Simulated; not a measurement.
# Na4Cd2Sn2GeLiAl, r2SCAN: a self-consistent calculation at fixed positions

Program: an electronic-structure code (development build), plane waves with its own PAW datasets. The cell is a stack of two films. It was generated, and needn't be a real material.

## Input

Lengths are in Å, energies in eV and positions fractional. Keys for the starting density, mixing and convergence are left out.

```yaml
crystal:
  lattice:
    - [4.563652, 0.030665, -0.014984]
    - [-2.255269, 3.963856, 0.008109]
    - [-0.048444, 0.002303, 14.75697]
  atoms:
    - { symbol: Na, position: [0.384851, 0.913428, 0.600158] }
    - { symbol: Na, position: [0.70244, 0.580386, 0.204368] }
    - { symbol: Na, position: [0.394677, 0.948527, 0.32777] }
    - { symbol: Na, position: [0.70361, 0.568822, 0.727628] }
    - { symbol: Cd, position: [0.031033, 0.236634, 0.466219] }
    - { symbol: Cd, position: [0.031844, 0.245662, 0.065322] }
    - { symbol: Sn, position: [0.370979, 0.938211, 0.067924] }
    - { symbol: Sn, position: [0.684186, 0.574784, 0.46667] }
    - { symbol: Ge, position: [0.646504, 0.924338, 0.820409] }
    - { symbol: Li, position: [0.991327, 0.605495, 0.862974] }
    - { symbol: Al, position: [0.676067, 0.927614, 0.971798] }
kpoints:
  mp_grid: { grid: [5, 5, 2], shift: [0.5, 0.5, 0.0] }
magnetization:
  spin_polarized: false
scf:
  occupations: { method: fermi_dirac }
  lower_state_search: "off"
hamiltonian:
  pseudopotentials: { kind: paw }
  xc: r2scan
basis:
  ecutwfc: 500
```

## Result

- Free energy: -39610.3015 eV per cell, -3600.9365 eV per atom (its zero depends on the PAW datasets)
- Energy extrapolated to zero smearing: -39610.2572 eV per cell
- Valence electrons: 124
- k-points at the start of the run: 26
- Spin: not polarised

Electrons near each atom are the smooth valence density's integral over a sphere (radii in Å: Na 1.40, Cd 1.40, Sn 1.40, Ge 1.40, Li 1.40, Al 1.40). The spheres may overlap, only waves up to 11 Å⁻¹ are summed, and the values aren't ionic charges.

| Atom | Electrons |
|---|---|
| Na 1 | 8.23 |
| Na 2 | 8.24 |
| Na 3 | 8.24 |
| Na 4 | 8.52 |
| Cd 5 | 18.96 |
| Cd 6 | 19.22 |
| Sn 7 | 12.81 |
| Sn 8 | 12.45 |
| Ge 9 | 13.08 |
| Li 10 | 2.68 |
| Al 11 | 3.37 |

Long-wave Fourier components of the smooth valence density, as its integral over the cell times exp(-iG·r), in electrons:

| h k l | d, Å | Re | Im |
|---|---|---|---|
| 0 0 1 | 14.757 | -1.57 | -7.58 |
| 0 0 2 | 7.378 | 25.8 | -4.43 |
| 0 0 3 | 4.919 | -19.1 | -38.2 |
| 1 0 0 | 3.982 | -0.95 | 10.5 |
| 0 1 0 | 3.979 | 11.7 | -3.37 |
| 1 -1 0 | 3.936 | -1.11 | 16.4 |
| 1 0 -1 | 3.850 | 14.0 | 4.80 |
| 0 1 1 | 3.842 | -1.29 | 2.41 |
| 0 1 -1 | 3.841 | 23.4 | -2.82 |
| 1 0 1 | 3.839 | -11.0 | -11.9 |
| 1 -1 -1 | 3.808 | -4.97 | 9.43 |
| 1 -1 1 | 3.797 | -12.3 | 6.58 |
| 0 0 4 | 3.689 | 11.1 | -17.2 |
| 1 0 -2 | 3.512 | 35.7 | -14.7 |

This state isn't known to be the ground state.
